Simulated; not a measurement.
# Pt6Pb2Ga2, PBE: a self-consistent calculation at fixed positions

Program: an electronic-structure code (development build), plane waves with its own PAW datasets. The cell is a known structure type with other elements put in, at an estimated volume. It was generated, and needn't be a real material.

## Input

Lengths are in Å, energies in eV and positions fractional. Keys for the starting density, mixing and convergence are left out.

```yaml
crystal:
  lattice:
    - [5.729464, 0.0, 0.0]
    - [0.0, 5.729464, 0.0]
    - [0.0, 0.0, 5.406653]
  atoms:
    - { symbol: Pt, position: [0.0, 0.5, 0.1451] }
    - { symbol: Pt, position: [0.5, 0.0, 0.8549] }
    - { symbol: Pt, position: [0.25, 0.25, 0.5] }
    - { symbol: Pt, position: [0.25, 0.75, 0.5] }
    - { symbol: Pt, position: [0.75, 0.75, 0.5] }
    - { symbol: Pt, position: [0.75, 0.25, 0.5] }
    - { symbol: Pb, position: [0.0, 0.0, 0.0] }
    - { symbol: Pb, position: [0.5, 0.5, 0.0] }
    - { symbol: Ga, position: [0.0, 0.5, 0.7211] }
    - { symbol: Ga, position: [0.5, 0.0, 0.2789] }
kpoints:
  mp_grid: { grid: [3, 3, 4], shift: [0.0, 0.0, 0.0] }
magnetization:
  spin_polarized: false
scf:
  occupations: { method: fermi_dirac, width: 0.0328 }
  lower_state_search: "off"
hamiltonian:
  pseudopotentials: { kind: paw }
  xc: pbe
basis:
  ecutwfc: 420
```

## Result

- Free energy: -106517.6156 eV per cell, -10651.7616 eV per atom (its zero depends on the PAW datasets)
- Energy extrapolated to zero smearing: -106517.6088 eV per cell
- Valence electrons: 162
- k-points at the start of the run: 9
- Spin: not polarised

Electrons near each atom are the smooth valence density's integral over a sphere (radii in Å: Pt 1.40, Pb 1.40, Ga 1.40). The spheres may overlap, only waves up to 11 Å⁻¹ are summed, and the values aren't ionic charges.

| Atom | Electrons |
|---|---|
| Pt 1 | 17.11 |
| Pt 2 | 17.11 |
| Pt 3 | 17.11 |
| Pt 4 | 17.11 |
| Pt 5 | 17.11 |
| Pt 6 | 17.11 |
| Pb 7 | 11.96 |
| Pb 8 | 11.96 |
| Ga 9 | 13.09 |
| Ga 10 | 13.09 |

Long-wave Fourier components of the smooth valence density, as its integral over the cell times exp(-iG·r), in electrons:

| h k l | d, Å | Re | Im |
|---|---|---|---|
| 0 0 1 | 5.407 | -24.0 | 0.00 |
| 1 1 0 | 4.051 | -28.6 | 0.00 |
| 1 -1 0 | 4.051 | -28.6 | 0.00 |
| 0 1 1 | 3.932 | 0.00 | 0.72 |
| 0 1 -1 | 3.932 | 0.00 | -0.72 |
| 1 0 1 | 3.932 | 0.00 | -0.72 |
| 1 0 -1 | 3.932 | 0.00 | 0.72 |
| 1 1 1 | 3.242 | 5.08 | 0.00 |
| 1 1 -1 | 3.242 | 5.08 | 0.00 |
| 1 -1 1 | 3.242 | 5.08 | 0.00 |
| 1 -1 -1 | 3.242 | 5.08 | 0.00 |
| 0 2 0 | 2.865 | 11.1 | 0.00 |
| 2 0 0 | 2.865 | 11.1 | 0.00 |
| 0 0 2 | 2.703 | 31.7 | 0.00 |

This state isn't known to be the ground state.
